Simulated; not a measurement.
# P2ZrH2Tl6, r2SCAN with spin-orbit coupling: a self-consistent calculation at fixed positions

Program: an electronic-structure code (development build), plane waves with its own PAW datasets. The cell is a known structure type with other elements put in, at an estimated volume. It was generated, and needn't be a real material.

## Input

Lengths are in Å, energies in eV and positions fractional. Keys for the starting density, mixing and convergence are left out.

```yaml
crystal:
  lattice:
    - [7.026394, 0.0, 0.0]
    - [-3.513197, 6.085041, 0.0]
    - [0.0, 0.0, 7.235189]
  atoms:
    - { symbol: P, position: [0.3333, 0.6667, 0.298] }
    - { symbol: P, position: [0.6667, 0.3333, 0.702] }
    - { symbol: Zr, position: [0.0, 0.0, 0.0] }
    - { symbol: H, position: [0.3333, 0.6667, 0.554] }
    - { symbol: H, position: [0.6667, 0.3333, 0.446] }
    - { symbol: Tl, position: [0.18, 0.82, 0.214] }
    - { symbol: Tl, position: [0.18, 0.36, 0.214] }
    - { symbol: Tl, position: [0.64, 0.82, 0.214] }
    - { symbol: Tl, position: [0.82, 0.18, 0.786] }
    - { symbol: Tl, position: [0.82, 0.64, 0.786] }
    - { symbol: Tl, position: [0.36, 0.18, 0.786] }
kpoints:
  mp_grid: { grid: [3, 3, 3], shift: [0.0, 0.0, 0.5] }
magnetization:
  noncollinear: true
  spin_orbit: true
scf:
  occupations: { method: fermi_dirac, width: 0.0139 }
hamiltonian:
  pseudopotentials: { kind: paw_fr }
  xc: r2scan
basis:
  ecutwfc: 500
```

## Result

- Free energy: -74270.9330 eV per cell, -6751.9030 eV per atom (its zero depends on the PAW datasets)
- Energy extrapolated to zero smearing: -74270.9329 eV per cell
- Valence electrons: 102
- k-points at the start of the run: 10
- Spin: spinor wavefunctions, with every site's spin moment under 0.01 μB

Electrons near each atom are the smooth valence density's integral over a sphere (radii in Å: P 1.39, Zr 1.40, H 0.66, Tl 1.40). The spheres may overlap, only waves up to 11 Å⁻¹ are summed, and the values aren't ionic charges.

| Atom | Electrons |
|---|---|
| P 1 | 6.94 |
| P 2 | 6.94 |
| Zr 3 | 10.36 |
| H 4 | 0.54 |
| H 5 | 0.54 |
| Tl 6 | 11.89 |
| Tl 7 | 11.88 |
| Tl 8 | 11.88 |
| Tl 9 | 11.89 |
| Tl 10 | 11.88 |
| Tl 11 | 11.88 |

Long-wave Fourier components of the smooth valence density, as its integral over the cell times exp(-iG·r), in electrons:

| h k l | d, Å | Re | Im |
|---|---|---|---|
| 0 0 1 | 7.235 | 21.8 | 0.00 |
| 0 1 0 | 6.085 | 9.92 | 0.00 |
| 1 0 0 | 6.085 | 9.92 | 0.00 |
| 1 -1 0 | 6.085 | 9.92 | 0.00 |
| 0 1 1 | 4.657 | 36.0 | 0.00 |
| 0 1 -1 | 4.657 | -13.1 | 0.00 |
| 1 0 1 | 4.657 | -13.1 | 0.00 |
| 1 0 -1 | 4.657 | 36.0 | 0.00 |
| 1 -1 1 | 4.657 | 36.0 | 0.00 |
| 1 -1 -1 | 4.657 | -13.1 | 0.00 |
| 0 0 2 | 3.618 | -40.1 | 0.00 |
| 1 1 0 | 3.513 | -1.64 | 0.00 |
| 1 -2 0 | 3.513 | -1.64 | 0.00 |
| 2 -1 0 | 3.513 | -1.64 | 0.00 |

This state isn't known to be the ground state.
